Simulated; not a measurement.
# Y2K2S4AuF5Cu, r2SCAN: a self-consistent calculation at fixed positions

Program: an electronic-structure code (development build), plane waves with its own PAW datasets. The cell is a stack of two films. It was generated, and needn't be a real material.

## Input

Lengths are in Å, energies in eV and positions fractional. Keys for the starting density, mixing and convergence are left out.

```yaml
crystal:
  lattice:
    - [3.849943, -0.01, 0.010231]
    - [-1.740973, -4.15746, 0.009139]
    - [0.051788, -0.065579, 19.91368]
  atoms:
    - { symbol: "Y", position: [0.404767, 0.804135, 0.211368] }
    - { symbol: "Y", position: [0.709214, 0.44284, 0.540536] }
    - { symbol: K, position: [0.731381, 0.471465, 0.044591] }
    - { symbol: K, position: [0.056051, 0.148397, 0.380005] }
    - { symbol: S, position: [0.733919, 0.47698, 0.281525] }
    - { symbol: S, position: [0.069862, 0.122598, 0.611712] }
    - { symbol: S, position: [0.068216, 0.131879, 0.148404] }
    - { symbol: S, position: [0.398526, 0.804918, 0.4734] }
    - { symbol: Au, position: [0.474926, 0.351947, 0.749824] }
    - { symbol: F, position: [0.245598, 0.620534, 0.790697] }
    - { symbol: F, position: [0.694105, 0.083256, 0.704115] }
    - { symbol: F, position: [0.853029, 0.830136, 0.902039] }
    - { symbol: F, position: [0.20186, 0.459392, 0.959786] }
    - { symbol: F, position: [0.506168, 0.177223, 0.842824] }
    - { symbol: Cu, position: [0.341132, 0.81627, 0.903098] }
kpoints:
  mp_grid: { grid: [5, 4, 1], shift: [0.5, 0.0, 0.0] }
magnetization:
  spin_polarized: false
scf:
  occupations: { method: fermi_dirac }
  lower_state_search: "off"
hamiltonian:
  pseudopotentials: { kind: paw }
  xc: r2scan
basis:
  ecutwfc: 500
```

## Result

- Free energy: -38280.9935 eV per cell, -2552.0662 eV per atom (its zero depends on the PAW datasets)
- Energy extrapolated to zero smearing: -38280.9394 eV per cell
- Valence electrons: 137
- k-points at the start of the run: 11
- Spin: not polarised

Electrons near each atom are the smooth valence density's integral over a sphere (radii in Å: Y 1.40, K 1.40, S 1.32, Au 1.40, F 0.96, Cu 1.40). The spheres may overlap, only waves up to 11 Å⁻¹ are summed, and the values aren't ionic charges.

| Atom | Electrons |
|---|---|
| Y 1 | 8.76 |
| Y 2 | 8.72 |
| K 3 | 7.85 |
| K 4 | 7.88 |
| S 5 | 5.38 |
| S 6 | 5.21 |
| S 7 | 5.41 |
| S 8 | 5.37 |
| Au 9 | 17.88 |
| F 10 | 6.71 |
| F 11 | 6.69 |
| F 12 | 6.71 |
| F 13 | 6.72 |
| F 14 | 6.70 |
| Cu 15 | 18.88 |

Long-wave Fourier components of the smooth valence density, as its integral over the cell times exp(-iG·r), in electrons:

| h k l | d, Å | Re | Im |
|---|---|---|---|
| 0 0 1 | 19.913 | 17.8 | 30.7 |
| 0 0 2 | 9.957 | -11.0 | 20.5 |
| 0 0 3 | 6.638 | -13.9 | 9.15 |
| 0 0 4 | 4.978 | 6.08 | 11.3 |
| 0 1 0 | 4.162 | -5.31 | -1.99 |
| 0 1 1 | 4.079 | 4.01 | 14.0 |
| 0 1 -1 | 4.069 | -8.58 | 19.8 |
| 0 0 5 | 3.983 | -11.1 | 17.8 |
| 0 1 2 | 3.849 | -19.9 | 18.8 |
| 0 1 -2 | 3.831 | 13.5 | 7.04 |
| 1 0 0 | 3.555 | -22.3 | -11.4 |
| 0 1 3 | 3.537 | -35.1 | -3.96 |
| 0 1 -3 | 3.516 | 24.7 | -23.5 |
| 1 0 1 | 3.504 | -0.07 | -33.5 |

This state isn't known to be the ground state.
